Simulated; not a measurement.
# RePt2Te6, r2SCAN: a self-consistent calculation at fixed positions

Program: an electronic-structure code (development build), plane waves with its own PAW datasets. The cell is a known structure type with other elements put in, at an estimated volume. It was generated, and needn't be a real material.

## Input

Lengths are in Å, energies in eV and positions fractional. Keys for the starting density, mixing and convergence are left out.

```yaml
crystal:
  lattice:
    - [6.897052, 0.0, 0.0]
    - [-3.448526, 5.973027, 0.0]
    - [-3.448526, 1.991009, 5.851681]
  atoms:
    - { symbol: Re, position: [0.5, 0.5, 0.5001] }
    - { symbol: Pt, position: [0.7657, 0.2343, 0.297] }
    - { symbol: Pt, position: [0.2343, 0.7657, 0.703] }
    - { symbol: Te, position: [0.37217, 0.26833, 0.25641] }
    - { symbol: Te, position: [0.73167, 0.84743, 0.25641] }
    - { symbol: Te, position: [0.15257, 0.62783, 0.25641] }
    - { symbol: Te, position: [0.62783, 0.73167, 0.74359] }
    - { symbol: Te, position: [0.26833, 0.15257, 0.74359] }
    - { symbol: Te, position: [0.84743, 0.37217, 0.74359] }
kpoints:
  mp_grid: { grid: [3, 3, 3], shift: [0.0, 0.0, 0.0] }
magnetization:
  spin_polarized: false
scf:
  occupations: { method: fermi_dirac }
  lower_state_search: "off"
hamiltonian:
  pseudopotentials: { kind: paw }
  xc: r2scan
basis:
  ecutwfc: 500
```

## Result

- Free energy: -77919.3548 eV per cell, -8657.7061 eV per atom (its zero depends on the PAW datasets)
- Energy extrapolated to zero smearing: -77919.2242 eV per cell
- Valence electrons: 147
- k-points at the start of the run: 14
- Spin: not polarised

Electrons near each atom are the smooth valence density's integral over a sphere (radii in Å: Re 1.40, Pt 1.40, Te 1.40). The spheres may overlap, only waves up to 11 Å⁻¹ are summed, and the values aren't ionic charges.

| Atom | Electrons |
|---|---|
| Re 1 | 14.48 |
| Pt 2 | 16.85 |
| Pt 3 | 16.85 |
| Te 4 | 14.13 |
| Te 5 | 14.13 |
| Te 6 | 14.13 |
| Te 7 | 14.13 |
| Te 8 | 14.13 |
| Te 9 | 14.13 |

Long-wave Fourier components of the smooth valence density, as its integral over the cell times exp(-iG·r), in electrons:

| h k l | d, Å | Re | Im |
|---|---|---|---|
| 0 0 1 | 5.852 | -25.0 | 0.01 |
| 0 1 0 | 5.655 | -15.7 | 0.00 |
| 1 0 0 | 5.655 | -15.7 | 0.00 |
| 1 -1 -1 | 5.655 | -15.7 | -0.01 |
| 0 1 1 | 4.938 | -3.03 | -0.01 |
| 1 0 -1 | 4.938 | -3.03 | 0.01 |
| 1 -1 0 | 4.938 | -3.03 | 0.00 |
| 0 1 -1 | 3.537 | 21.3 | 0.01 |
| 1 0 1 | 3.537 | 21.3 | -0.01 |
| 1 -1 -2 | 3.537 | 21.3 | 0.01 |
| 1 1 0 | 3.449 | 6.38 | 0.00 |
| 1 -2 -1 | 3.449 | 6.38 | 0.01 |
| 2 -1 -1 | 3.449 | 6.38 | 0.01 |
| 0 1 2 | 3.027 | 5.47 | 0.01 |

This state isn't known to be the ground state.
